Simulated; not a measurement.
# O4Ru2, a composed functional: a self-consistent calculation at fixed positions

Program: an electronic-structure code (development build), plane waves with its own PAW datasets. The cell is a known structure type with other elements put in, at an estimated volume. It was generated, and needn't be a real material.

## Input

Lengths are in Å, energies in eV and positions fractional. Keys for the starting density, mixing and convergence are left out.

```yaml
crystal:
  lattice:
    - [4.47014728, 0.0, 0.0]
    - [0.0, 4.47014728, 0.0]
    - [0.0, 0.0, 3.16144932]
  atoms:
    - { symbol: O, position: [0.313, 0.313, 0.0] }
    - { symbol: O, position: [0.187, 0.813, 0.5] }
    - { symbol: O, position: [0.687, 0.687, 0.0] }
    - { symbol: O, position: [0.813, 0.187, 0.5] }
    - { symbol: Ru, position: [0.0, 0.0, 0.0] }
    - { symbol: Ru, position: [0.5, 0.5, 0.5] }
kpoints:
  mp_grid: { grid: [4, 4, 6], shift: [0.0, 0.0, 0.0] }
magnetization:
  spin_polarized: false
scf:
  occupations: { method: tetrahedron }
  lower_state_search: "off"
hamiltonian:
  pseudopotentials: { kind: paw }
  xc: { exchange: { b88: 0.35, pbe: 0.65 }, correlation: pbe }
basis:
  ecutwfc: 420
```

## Result

- Free energy: -14036.5063 eV per cell, -2339.4177 eV per atom (its zero depends on the PAW datasets)
- Valence electrons: 56
- k-points at the start of the run: 24
- Spin: not polarised

Electrons near each atom are the smooth valence density's integral over a sphere (radii in Å: O 0.95, Ru 1.40). The spheres may overlap, only waves up to 11 Å⁻¹ are summed, and the values aren't ionic charges.

| Atom | Electrons |
|---|---|
| O 1 | 5.73 |
| O 2 | 5.73 |
| O 3 | 5.73 |
| O 4 | 5.73 |
| Ru 5 | 15.80 |
| Ru 6 | 15.80 |

Long-wave Fourier components of the smooth valence density, as its integral over the cell times exp(-iG·r), in electrons:

| h k l | d, Å | Re | Im |
|---|---|---|---|
| 1 1 0 | 3.161 | 22.5 | 0.00 |
| 1 -1 0 | 3.161 | 22.5 | 0.00 |
| 0 1 1 | 2.581 | 10.3 | 0.00 |
| 0 1 -1 | 2.581 | 10.3 | 0.00 |
| 1 0 1 | 2.581 | 10.3 | 0.00 |
| 1 0 -1 | 2.581 | 10.3 | 0.00 |
| 1 1 1 | 2.235 | -11.6 | 0.00 |
| 1 1 -1 | 2.235 | -11.6 | 0.00 |
| 1 -1 1 | 2.235 | 11.6 | 0.00 |
| 1 -1 -1 | 2.235 | 11.6 | 0.00 |
| 0 2 0 | 2.235 | 4.10 | 0.00 |
| 2 0 0 | 2.235 | 4.10 | 0.00 |
| 1 2 0 | 1.999 | 7.97 | 0.00 |
| 1 -2 0 | 1.999 | -7.97 | 0.00 |

This state isn't known to be the ground state.
